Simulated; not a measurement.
# Ni2B6Yb2, r2SCAN: a self-consistent calculation at fixed positions

Program: an electronic-structure code (development build), plane waves with its own PAW datasets. The cell is a crystal's, with a point defect. It was generated, and needn't be a real material.

## Input

Lengths are in Å, energies in eV and positions fractional. Keys for the starting density, mixing and convergence are left out.

```yaml
crystal:
  lattice:
    - [3.876683, 4.471807, -0.082574]
    - [3.748992, -4.358616, -0.150797]
    - [0.105349, -0.0273, -3.526943]
  atoms:
    - { symbol: Ni, position: [0.242417, 0.231969, 0.998345] }
    - { symbol: Ni, position: [0.754361, 0.759552, 0.005328] }
    - { symbol: B, position: [0.377726, 0.066149, 0.495064] }
    - { symbol: B, position: [0.616282, 0.914328, 0.50701] }
    - { symbol: B, position: [0.085207, 0.399537, 0.497168] }
    - { symbol: B, position: [0.904108, 0.599318, 0.497559] }
    - { symbol: B, position: [0.381216, 0.376878, 0.502407] }
    - { symbol: B, position: [0.633672, 0.622694, 0.50606] }
    - { symbol: Yb, position: [0.271883, 0.713393, 0.993847] }
    - { symbol: Yb, position: [0.726225, 0.272312, 0.990492] }
kpoints:
  mp_grid: { grid: [3, 3, 5], shift: [0.5, 0.0, 0.0] }
magnetization:
  spin_polarized: false
scf:
  occupations: { method: fermi_dirac }
  lower_state_search: standard
hamiltonian:
  pseudopotentials: { kind: paw }
  xc: r2scan
basis:
  ecutwfc: 500
```

## Result

- Free energy: -40244.4575 eV per cell, -4024.4457 eV per atom (its zero depends on the PAW datasets)
- Energy extrapolated to zero smearing: -40244.3006 eV per cell
- Valence electrons: 102
- k-points at the start of the run: 23
- Spin: not polarised

Electrons near each atom are the smooth valence density's integral over a sphere (radii in Å: Ni 1.38, B 1.15, Yb 1.40). The spheres may overlap, only waves up to 11 Å⁻¹ are summed, and the values aren't ionic charges.

| Atom | Electrons |
|---|---|
| Ni 1 | 18.08 |
| Ni 2 | 18.19 |
| B 3 | 2.97 |
| B 4 | 3.06 |
| B 5 | 3.06 |
| B 6 | 3.20 |
| B 7 | 3.20 |
| B 8 | 3.47 |
| Yb 9 | 22.14 |
| Yb 10 | 22.12 |

Long-wave Fourier components of the smooth valence density, as its integral over the cell times exp(-iG·r), in electrons:

| h k l | d, Å | Re | Im |
|---|---|---|---|
| 1 0 0 | 5.852 | -7.75 | 0.21 |
| 0 1 0 | 5.681 | -8.03 | -0.02 |
| 1 -1 0 | 4.413 | -4.71 | 0.74 |
| 1 1 0 | 3.806 | -0.16 | 0.33 |
| 0 0 1 | 3.522 | 54.4 | 1.49 |
| 0 1 1 | 3.071 | -1.01 | -0.69 |
| 1 0 1 | 3.066 | -1.94 | -0.58 |
| 1 0 -1 | 2.971 | -2.29 | 0.14 |
| 2 0 0 | 2.926 | -56.5 | -0.84 |
| 0 1 -1 | 2.921 | -2.84 | -0.07 |
| 0 2 0 | 2.841 | -53.1 | -3.87 |
| 1 -1 -1 | 2.776 | -4.11 | 2.53 |
| 2 -1 0 | 2.772 | 11.7 | -0.24 |
| 1 -1 1 | 2.730 | -4.03 | -0.83 |

This state isn't known to be the ground state.
